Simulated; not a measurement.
# Sr2Fe4As4, PBE: a self-consistent calculation at fixed positions

Program: an electronic-structure code (development build), plane waves with its own PAW datasets. The cell is strained, with displaced atoms. It was generated, and needn't be a real material.

## Input

Lengths are in Å, energies in eV and positions fractional. Keys for the starting density, mixing and convergence are left out.

```yaml
crystal:
  lattice:
    - [-0.002781, 7.853119, 0.017954]
    - [3.928119, -0.00139, 0.011669]
    - [1.944981, 1.948443, -6.16326]
  atoms:
    - { symbol: Sr, position: [0.000179, 0.005559, 0.002464] }
    - { symbol: Sr, position: [0.512842, 0.006429, 0.007706] }
    - { symbol: Fe, position: [0.117592, 0.726358, 0.50212] }
    - { symbol: Fe, position: [0.623016, 0.750158, 0.510708] }
    - { symbol: Fe, position: [0.369759, 0.252529, 0.514422] }
    - { symbol: Fe, position: [0.890267, 0.25925, 0.491471] }
    - { symbol: As, position: [0.177887, 0.358642, 0.281225] }
    - { symbol: As, position: [0.681033, 0.373468, 0.273562] }
    - { symbol: As, position: [0.309338, 0.632754, 0.718989] }
    - { symbol: As, position: [0.818637, 0.643592, 0.71739] }
kpoints:
  mp_grid: { grid: [3, 5, 3], shift: [0.0, 0.5, 0.0] }
magnetization:
  spin_polarized: false
scf:
  occupations: { method: fermi_dirac }
  lower_state_search: "off"
hamiltonian:
  pseudopotentials: { kind: paw }
  xc: pbe
basis:
  ecutwfc: 420
```

## Result

- Free energy: -44439.6868 eV per cell, -4443.9687 eV per atom (its zero depends on the PAW datasets)
- Energy extrapolated to zero smearing: -44439.5204 eV per cell
- Valence electrons: 144
- k-points at the start of the run: 23
- Spin: not polarised

Electrons near each atom are the smooth valence density's integral over a sphere (radii in Å: Sr 1.40, Fe 1.40, As 1.40). The spheres may overlap, only waves up to 11 Å⁻¹ are summed, and the values aren't ionic charges.

| Atom | Electrons |
|---|---|
| Sr 1 | 8.08 |
| Sr 2 | 8.06 |
| Fe 3 | 15.98 |
| Fe 4 | 15.81 |
| Fe 5 | 15.88 |
| Fe 6 | 15.94 |
| As 7 | 14.42 |
| As 8 | 14.27 |
| As 9 | 14.41 |
| As 10 | 14.40 |

Long-wave Fourier components of the smooth valence density, as its integral over the cell times exp(-iG·r), in electrons:

| h k l | d, Å | Re | Im |
|---|---|---|---|
| 1 0 0 | 7.494 | 2.71 | -0.56 |
| 0 0 1 | 6.173 | -52.7 | 1.08 |
| 1 0 1 | 5.669 | -0.66 | 0.79 |
| 1 0 -1 | 4.189 | -3.31 | 3.10 |
| 0 1 0 | 3.750 | -21.3 | -0.16 |
| 2 0 0 | 3.747 | -15.7 | -2.45 |
| 2 0 1 | 3.737 | -19.1 | -2.77 |
| 0 1 1 | 3.737 | -14.5 | -0.75 |
| 1 -1 0 | 3.481 | 0.64 | 1.96 |
| 1 1 1 | 3.474 | 0.77 | -1.41 |
| 1 1 0 | 3.239 | -3.97 | 0.61 |
| 1 -1 -1 | 3.228 | -0.43 | -2.98 |
| 1 0 2 | 3.212 | 0.51 | 3.37 |
| 0 0 2 | 3.087 | 17.2 | -4.42 |

This state isn't known to be the ground state.
